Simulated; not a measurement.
# Co2As2, a composed functional: a self-consistent calculation at fixed positions

Program: an electronic-structure code (development build), plane waves with its own PAW datasets. The cell is a known structure type with other elements put in, then strained and with its atoms displaced. It was generated, and needn't be a real material.

## Input

Lengths are in Å, energies in eV and positions fractional. Keys for the starting density, mixing and convergence are left out.

```yaml
crystal:
  lattice:
    - [1.870138, 3.137174, 0.021589]
    - [-1.858278, 3.130327, 0.071674]
    - [-0.069758, 0.074995, 5.086445]
  atoms:
    - { symbol: Co, position: [0.081552, 0.976377, 0.014519] }
    - { symbol: Co, position: [0.030923, 0.040773, 0.466616] }
    - { symbol: As, position: [0.371416, 0.346521, 0.280812] }
    - { symbol: As, position: [0.73276, 0.646204, 0.741357] }
kpoints:
  mp_grid: { grid: [4, 4, 2], shift: [0, 0, 0] }
magnetization:
  spin_polarized: false
scf:
  occupations: { method: cold, width: 0.1993 }
hamiltonian:
  pseudopotentials: { kind: paw }
  xc:
    exchange: pbe
    correlation: pbe
    exx: { coeff: 0.112, omega: 0.242 }
basis:
  ecutwfc: 420
```

## Result

The hybrid ran on the mesh above. Its free energy and density were then corrected to a 6×6×4 mesh, by adding the change that a PBE run showed between the two meshes.

- Free energy: -19963.5315 eV per cell, -4990.8829 eV per atom (its zero depends on the PAW datasets)
- Valence electrons: 64
- k-points at the start of the run: 20
- Spin: not polarised

Electrons near each atom are the smooth valence density's integral over a sphere (radii in Å: Co 1.39, As 1.40). The spheres may overlap, only waves up to 11 Å⁻¹ are summed, and the values aren't ionic charges.

| Atom | Electrons |
|---|---|
| Co 1 | 16.83 |
| Co 2 | 17.22 |
| As 3 | 14.37 |
| As 4 | 14.10 |

Long-wave Fourier components of the smooth valence density, as the integral over the cell of the density times exp(-iG·r), in electrons:

| h k l | d, Å | Re | Im |
|---|---|---|---|
| 0 0 1 | 5.083 | -2.88 | -4.34 |
| 1 0 0 | 3.209 | 15.8 | -6.09 |
| 0 1 0 | 3.197 | 13.2 | -1.68 |
| 1 1 0 | 3.133 | 14.2 | -7.24 |
| 0 1 1 | 2.755 | -13.8 | 1.94 |
| 1 0 -1 | 2.724 | 17.1 | -4.72 |
| 1 0 1 | 2.704 | -16.7 | -0.92 |
| 1 1 1 | 2.703 | 15.2 | -8.71 |
| 0 1 -1 | 2.661 | 16.9 | 9.67 |
| 1 1 -1 | 2.632 | -12.3 | 7.50 |
| 0 0 2 | 2.542 | 4.70 | 5.04 |
| 0 1 2 | 2.028 | 30.3 | -0.01 |
| 1 1 2 | 2.003 | 21.0 | -6.85 |
| 1 0 -2 | 2.001 | 19.5 | -9.09 |

This state isn't known to be the ground state. Spin polarisation was switched off, and a magnetic state may lie much lower.
